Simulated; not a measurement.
# NdAlO3, PBE: a self-consistent calculation at fixed positions

Program: an electronic-structure code (development build), plane waves with its own PAW datasets. The cell is a known structure type with other elements put in, then strained and with its atoms displaced. It was generated, and needn't be a real material.

## Input

Lengths are in Å, energies in eV and positions fractional. Keys for the starting density, mixing and convergence are left out.

```yaml
crystal:
  lattice:
    - [3.778842, -0.02934, -0.000132]
    - [-0.02934, 3.792858, 0.016753]
    - [-0.000132, 0.016753, 3.752082]
  atoms:
    - { symbol: Nd, position: [0.977205, 0.015308, 0.01887] }
    - { symbol: Al, position: [0.499693, 0.498326, 0.4874] }
    - { symbol: O, position: [0.519295, 0.530112, 0.979714] }
    - { symbol: O, position: [0.969258, 0.503218, 0.52474] }
    - { symbol: O, position: [0.545846, 0.965417, 0.521044] }
kpoints:
  mp_grid: { grid: [5, 5, 5], shift: [0.5, 0.5, 0.5] }
magnetization:
  spin_polarized: false
scf:
  occupations: { method: fermi_dirac }
  lower_state_search: "off"
hamiltonian:
  pseudopotentials: { kind: paw }
  xc: pbe
basis:
  ecutwfc: 420
```

## Result

- Free energy: -9576.6368 eV per cell, -1915.3274 eV per atom (its zero depends on the PAW datasets)
- Energy extrapolated to zero smearing: -9576.3530 eV per cell
- Valence electrons: 35
- k-points at the start of the run: 63
- Spin: not polarised

Electrons near each atom are the smooth valence density's integral over a sphere (radii in Å: Nd 1.40, Al 1.40, O 0.95). The spheres may overlap, only waves up to 11 Å⁻¹ are summed, and the values aren't ionic charges.

| Atom | Electrons |
|---|---|
| Nd 1 | 11.46 |
| Al 2 | 4.28 |
| O 3 | 5.79 |
| O 4 | 5.79 |
| O 5 | 5.80 |

Long-wave Fourier components of the smooth valence density, as the integral over the cell of the density times exp(-iG·r), in electrons:

| h k l | d, Å | Re | Im |
|---|---|---|---|
| 0 1 0 | 3.792 | 2.21 | 1.36 |
| 1 0 0 | 3.779 | 2.35 | 4.27 |
| 0 0 1 | 3.752 | 2.25 | 1.04 |
| 1 -1 0 | 2.698 | 2.18 | 2.80 |
| 0 1 1 | 2.679 | 1.52 | -2.03 |
| 1 0 1 | 2.662 | 1.29 | -1.75 |
| 1 0 -1 | 2.662 | 1.77 | 0.36 |
| 1 1 0 | 2.656 | 1.51 | -1.46 |
| 0 1 -1 | 2.655 | 2.04 | 0.52 |
| 1 -1 -1 | 2.197 | 13.6 | 1.16 |
| 1 -1 1 | 2.184 | 13.4 | -0.72 |
| 1 1 1 | 2.174 | 14.0 | -1.48 |
| 1 1 -1 | 2.162 | 13.4 | 0.53 |
| 0 2 0 | 1.896 | 10.6 | -0.51 |

This state isn't known to be the ground state. Spin polarisation was switched off, and a magnetic state may lie much lower.
